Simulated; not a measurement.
# Ti4O6, r2SCAN: a self-consistent calculation at fixed positions

Program: an electronic-structure code (development build), plane waves with its own PAW datasets. The cell matches entry 1010582 of the Crystallography Open Database, at 1.000 times its volume per atom.

## Input

Lengths are in Å, energies in eV and positions fractional. Keys for the starting density, mixing and convergence are left out.

```yaml
crystal:
  lattice:
    - [5.42, 0.0, 0.0]
    - [2.96542, 4.53682, 0.0]
    - [2.96542, 1.6044, 4.24365]
  atoms:
    - { symbol: Ti, position: [0.1, 0.1, 0.1], spin: 1.0 }
    - { symbol: Ti, position: [0.4, 0.4, 0.4], spin: 1.0 }
    - { symbol: Ti, position: [0.9, 0.9, 0.9], spin: 1.0 }
    - { symbol: Ti, position: [0.6, 0.6, 0.6], spin: 1.0 }
    - { symbol: O, position: [0.7, 0.8, 0.25] }
    - { symbol: O, position: [0.25, 0.7, 0.8] }
    - { symbol: O, position: [0.8, 0.25, 0.7] }
    - { symbol: O, position: [0.3, 0.2, 0.75] }
    - { symbol: O, position: [0.75, 0.3, 0.2] }
    - { symbol: O, position: [0.2, 0.75, 0.3] }
kpoints:
  mp_grid: { grid: [4, 4, 4], shift: [0.0, 0.0, 0.0] }
magnetization:
  spin_polarized: true
scf:
  occupations: { method: fermi_dirac }
hamiltonian:
  pseudopotentials: { kind: paw }
  xc: r2scan
basis:
  ecutwfc: 500
```

## Result

- Free energy: -13414.0394 eV per cell, -1341.4039 eV per atom (its zero depends on the PAW datasets)
- Energy extrapolated to zero smearing: -13414.0199 eV per cell
- Valence electrons: 84
- k-points at the start of the run: 13
- Spin: collinear, with every site's spin moment under 0.01 μB

Electrons near each atom are the smooth valence density's integral over a sphere (radii in Å: Ti 1.40, O 0.95). The spheres may overlap, only waves up to 11 Å⁻¹ are summed, and the values aren't ionic charges.

| Atom | Electrons |
|---|---|
| Ti 1 | 15.63 |
| Ti 2 | 15.63 |
| Ti 3 | 15.63 |
| Ti 4 | 15.63 |
| O 5 | 6.42 |
| O 6 | 6.42 |
| O 7 | 6.42 |
| O 8 | 6.42 |
| O 9 | 6.42 |
| O 10 | 6.42 |

Long-wave Fourier components of the smooth valence density, as its integral over the cell times exp(-iG·r), in electrons:

| h k l | d, Å | Re | Im |
|---|---|---|---|
| 0 1 1 | 3.732 | 19.7 | 0.00 |
| 1 0 1 | 3.732 | 19.7 | 0.00 |
| 1 1 0 | 3.732 | 19.7 | 0.00 |
| 1 1 2 | 2.704 | -29.3 | 0.00 |
| 1 2 1 | 2.704 | -29.3 | 0.00 |
| 2 1 1 | 2.704 | -29.3 | 0.00 |
| 0 1 -1 | 2.579 | 17.3 | 0.00 |
| 1 0 -1 | 2.579 | 17.3 | 0.00 |
| 1 -1 0 | 2.579 | 17.3 | 0.00 |
| 2 2 2 | 2.264 | -40.4 | 0.00 |
| 0 2 1 | 2.241 | 8.70 | 0.00 |
| 1 0 2 | 2.241 | 8.70 | 0.00 |
| 0 1 2 | 2.241 | -8.70 | 0.00 |
| 1 2 0 | 2.241 | -8.70 | 0.00 |

This state isn't known to be the ground state.
